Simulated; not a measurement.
# TiZr, PBE: a self-consistent calculation at fixed positions

Program: an electronic-structure code (development build), plane waves with its own PAW datasets. The cell is a known structure type with other elements put in, then strained and with its atoms displaced. It was generated, and needn't be a real material.

## Input

Lengths are in Å, energies in eV and positions fractional. Keys for the starting density, mixing and convergence are left out.

```yaml
crystal:
  lattice:
    - [3.235278, 0.12622, -0.000478]
    - [0.12622, 3.154194, -0.0492]
    - [-0.000478, -0.0492, 3.17084]
  atoms:
    - { symbol: Ti, position: [0.498841, 0.567115, 0.50348] }
    - { symbol: Zr, position: [0.974683, 0.032691, 0.011501] }
kpoints:
  mp_grid: { grid: [6, 6, 6], shift: [0.0, 0.5, 0.0] }
magnetization:
  spin_polarized: false
scf:
  occupations: { method: fermi_dirac }
  lower_state_search: "off"
hamiltonian:
  pseudopotentials: { kind: paw }
  xc: pbe
basis:
  ecutwfc: 420
```

## Result

- Free energy: -6682.6465 eV per cell, -3341.3232 eV per atom (its zero depends on the PAW datasets)
- Energy extrapolated to zero smearing: -6682.5989 eV per cell
- Valence electrons: 24
- k-points at the start of the run: 108
- Spin: not polarised

Electrons near each atom are the smooth valence density's integral over a sphere (radii in Å: Ti 1.40, Zr 1.40). The spheres may overlap, only waves up to 11 Å⁻¹ are summed, and the values aren't ionic charges.

| Atom | Electrons |
|---|---|
| Ti 1 | 11.36 |
| Zr 2 | 10.59 |

Long-wave Fourier components of the smooth valence density, as its integral over the cell times exp(-iG·r), in electrons:

| h k l | d, Å | Re | Im |
|---|---|---|---|
| 1 0 0 | 3.228 | -1.35 | 0.98 |
| 0 0 1 | 3.170 | -1.30 | -0.30 |
| 0 1 0 | 3.146 | -0.76 | 1.84 |
| 1 1 0 | 2.347 | 9.58 | -2.55 |
| 0 1 -1 | 2.268 | 9.13 | -2.72 |
| 1 0 1 | 2.263 | 9.57 | 0.26 |
| 1 0 -1 | 2.260 | 9.44 | 1.07 |
| 0 1 1 | 2.199 | 8.52 | -3.36 |
| 1 -1 0 | 2.169 | 8.28 | 3.53 |
| 1 1 -1 | 1.907 | -1.33 | 1.78 |
| 1 1 1 | 1.867 | -1.28 | 1.52 |
| 1 -1 1 | 1.809 | -1.43 | -0.93 |
| 1 -1 -1 | 1.772 | -1.47 | -0.75 |
| 2 0 0 | 1.614 | 5.25 | 0.62 |

This state isn't known to be the ground state.
